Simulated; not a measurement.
# Ba3MgNb2O9, r2SCAN: a self-consistent calculation at fixed positions

Program: an electronic-structure code (development build), plane waves with its own PAW datasets. The cell is disordered. It was generated, and needn't be a real material.

## Input

Lengths are in Å, energies in eV and positions fractional. Keys for the starting density, mixing and convergence are left out.

```yaml
crystal:
  lattice:
    - [6.46033, -0.219082, -0.55003]
    - [-2.192605, 5.571043, -1.448222]
    - [0.086441, 0.241878, 6.537565]
  atoms:
    - { symbol: Ba, position: [0.137749, 0.190935, 0.557166] }
    - { symbol: Ba, position: [0.468189, 0.435066, 0.07275] }
    - { symbol: Ba, position: [0.900818, 0.73982, 0.827407] }
    - { symbol: Mg, position: [0.43009, 0.718382, 0.636326] }
    - { symbol: Nb, position: [0.24482, 0.780491, 0.270638] }
    - { symbol: Nb, position: [0.724776, 0.174201, 0.798225] }
    - { symbol: O, position: [0.781754, 0.349022, 0.518625] }
    - { symbol: O, position: [0.022673, 0.250662, 0.191375] }
    - { symbol: O, position: [0.712282, 0.615034, 0.439141] }
    - { symbol: O, position: [0.057621, 0.200172, 0.939728] }
    - { symbol: O, position: [0.719957, 0.054091, 0.121695] }
    - { symbol: O, position: [0.009197, 0.573265, 0.473454] }
    - { symbol: O, position: [0.876627, 0.530039, 0.22896] }
    - { symbol: O, position: [0.905111, 0.823389, 0.237118] }
    - { symbol: O, position: [0.165229, 0.066651, 0.152316] }
kpoints:
  mp_grid: { grid: [3, 3, 3], shift: [0.5, 0.0, 0.5] }
magnetization:
  spin_polarized: false
scf:
  occupations: { method: fermi_dirac }
  lower_state_search: "off"
hamiltonian:
  pseudopotentials: { kind: paw }
  xc: r2scan
basis:
  ecutwfc: 500
```

## Result

- Free energy: -34037.1876 eV per cell, -2269.1458 eV per atom (its zero depends on the PAW datasets)
- Energy extrapolated to zero smearing: -34037.0208 eV per cell
- Valence electrons: 120
- k-points at the start of the run: 14
- Spin: not polarised

Electrons near each atom are the smooth valence density's integral over a sphere (radii in Å: Ba 1.40, Mg 1.40, Nb 1.40, O 0.95). The spheres may overlap, only waves up to 11 Å⁻¹ are summed, and the values aren't ionic charges.

| Atom | Electrons |
|---|---|
| Ba 1 | 7.49 |
| Ba 2 | 7.53 |
| Ba 3 | 7.55 |
| Mg 4 | 9.06 |
| Nb 5 | 11.15 |
| Nb 6 | 11.19 |
| O 7 | 5.50 |
| O 8 | 5.45 |
| O 9 | 5.48 |
| O 10 | 5.65 |
| O 11 | 5.40 |
| O 12 | 5.56 |
| O 13 | 5.48 |
| O 14 | 5.49 |
| O 15 | 5.63 |

Long-wave Fourier components of the smooth valence density, as the integral over the cell of the density times exp(-iG·r), in electrons:

| h k l | d, Å | Re | Im |
|---|---|---|---|
| 0 0 1 | 6.317 | -1.45 | -12.8 |
| 1 0 0 | 5.959 | 20.4 | 9.16 |
| 0 1 0 | 5.551 | -2.37 | 0.04 |
| 1 -1 0 | 5.194 | -3.18 | 0.92 |
| 0 1 -1 | 4.811 | 5.00 | -15.1 |
| 1 0 -1 | 4.736 | 11.1 | 13.3 |
| 1 -1 1 | 4.208 | -1.22 | 1.06 |
| 1 0 1 | 4.021 | -7.27 | -11.2 |
| 1 -1 -1 | 3.841 | 21.3 | 7.38 |
| 0 1 1 | 3.732 | 21.1 | -11.5 |
| 1 1 0 | 3.447 | 9.77 | -13.2 |
| 1 1 -1 | 3.404 | 7.32 | 9.57 |
| 2 -1 0 | 3.195 | 9.62 | -15.7 |
| 0 0 2 | 3.158 | -8.48 | -10.6 |

This state isn't known to be the ground state.
